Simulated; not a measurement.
# Ru2LiO6Fe3, PBE +U: a self-consistent calculation at fixed positions

Program: an electronic-structure code (development build), plane waves with its own PAW datasets. The cell is a known structure type with other elements put in, at an estimated volume. It was generated, and needn't be a real material.

## Input

Lengths are in Å, energies in eV and positions fractional. Keys for the starting density, mixing and convergence are left out.

```yaml
crystal:
  lattice:
    - [2.48072376, 4.28918042, 0.0]
    - [2.48072376, -4.28918042, 0.0]
    - [1.67841745, 0.0, -5.96477927]
  atoms:
    - { symbol: Ru, position: [0.3337, 0.6663, 0.0] }
    - { symbol: Ru, position: [0.6663, 0.3337, 0.0] }
    - { symbol: Li, position: [0.0, 0.0, 0.0] }
    - { symbol: O, position: [0.39, 0.39, 0.848] }
    - { symbol: O, position: [0.61, 0.61, 0.152] }
    - { symbol: O, position: [0.7214, 0.0746, 0.836] }
    - { symbol: O, position: [0.9254, 0.2786, 0.164] }
    - { symbol: O, position: [0.2786, 0.9254, 0.164] }
    - { symbol: O, position: [0.0746, 0.7214, 0.836] }
    - { symbol: Fe, position: [0.8234, 0.1766, 0.5] }
    - { symbol: Fe, position: [0.1766, 0.8234, 0.5] }
    - { symbol: Fe, position: [0.5, 0.5, 0.5] }
kpoints:
  mp_grid: { grid: [4, 4, 3], shift: [0.5, 0.5, 0.5] }
magnetization:
  spin_polarized: true
scf:
  occupations: { method: fermi_dirac }
hamiltonian:
  pseudopotentials: { kind: paw }
  xc: pbe
  hubbard:
    projectors: all-electron-ortho-atomic
    sites: [{ species: Fe, l: d, u: 4.63, j: 0.74 }]
total_charge: -1
basis:
  ecutwfc: 420
```

## Result

- Free energy: -28782.9169 eV per cell, -2398.5764 eV per atom (its zero depends on the PAW datasets)
- Energy extrapolated to zero smearing: -28782.8318 eV per cell
- Valence electrons: 120
- k-points at the start of the run: 24 (the crystal's symmetry wasn't imposed)
- Spin: collinear
- Total spin moment of the cell: about 7.4 μB

Electrons near each atom are the smooth valence density's integral over a sphere (radii in Å: Ru 1.40, Li 1.40, O 0.95, Fe 1.40). The spheres may overlap, only waves up to 11 Å⁻¹ are summed, and the values aren't ionic charges. The spin moments are the program's own, from other spheres that don't overlap.

| Atom | Electrons | Spin moment, μB |
|---|---|---|
| Ru 1 | 16.92 | -0.62 |
| Ru 2 | 16.92 | -0.62 |
| Li 3 | 4.54 | -0.01 |
| O 4 | 5.90 | -0.08 |
| O 5 | 5.90 | -0.08 |
| O 6 | 5.88 | -0.05 |
| O 7 | 5.88 | -0.05 |
| O 8 | 5.88 | -0.05 |
| O 9 | 5.88 | -0.05 |
| Fe 10 | 15.50 | 2.86 |
| Fe 11 | 15.50 | 2.86 |
| Fe 12 | 15.36 | 2.92 |

Long-wave Fourier components of the smooth valence density, as its integral over the cell times exp(-iG·r), in electrons:

| h k l | d, Å | Re | Im |
|---|---|---|---|
| 0 0 1 | 5.965 | 4.74 | 0.00 |
| 1 -1 0 | 4.289 | -14.7 | 0.00 |
| 0 1 0 | 4.173 | -11.8 | 0.00 |
| 1 0 0 | 4.173 | -11.8 | 0.00 |
| 0 1 1 | 3.877 | -8.06 | 0.00 |
| 1 0 1 | 3.877 | -8.06 | 0.00 |
| 1 -1 1 | 3.482 | -6.43 | 0.00 |
| 1 -1 -1 | 3.482 | -6.43 | 0.00 |
| 0 1 -1 | 3.093 | -7.92 | 0.00 |
| 1 0 -1 | 3.093 | -7.92 | 0.00 |
| 0 0 2 | 2.982 | 43.8 | 0.00 |
| 0 1 2 | 2.754 | -7.83 | 0.00 |
| 1 0 2 | 2.754 | -7.83 | 0.00 |
| 1 1 1 | 2.459 | -28.2 | 0.00 |

This state isn't known to be the ground state.
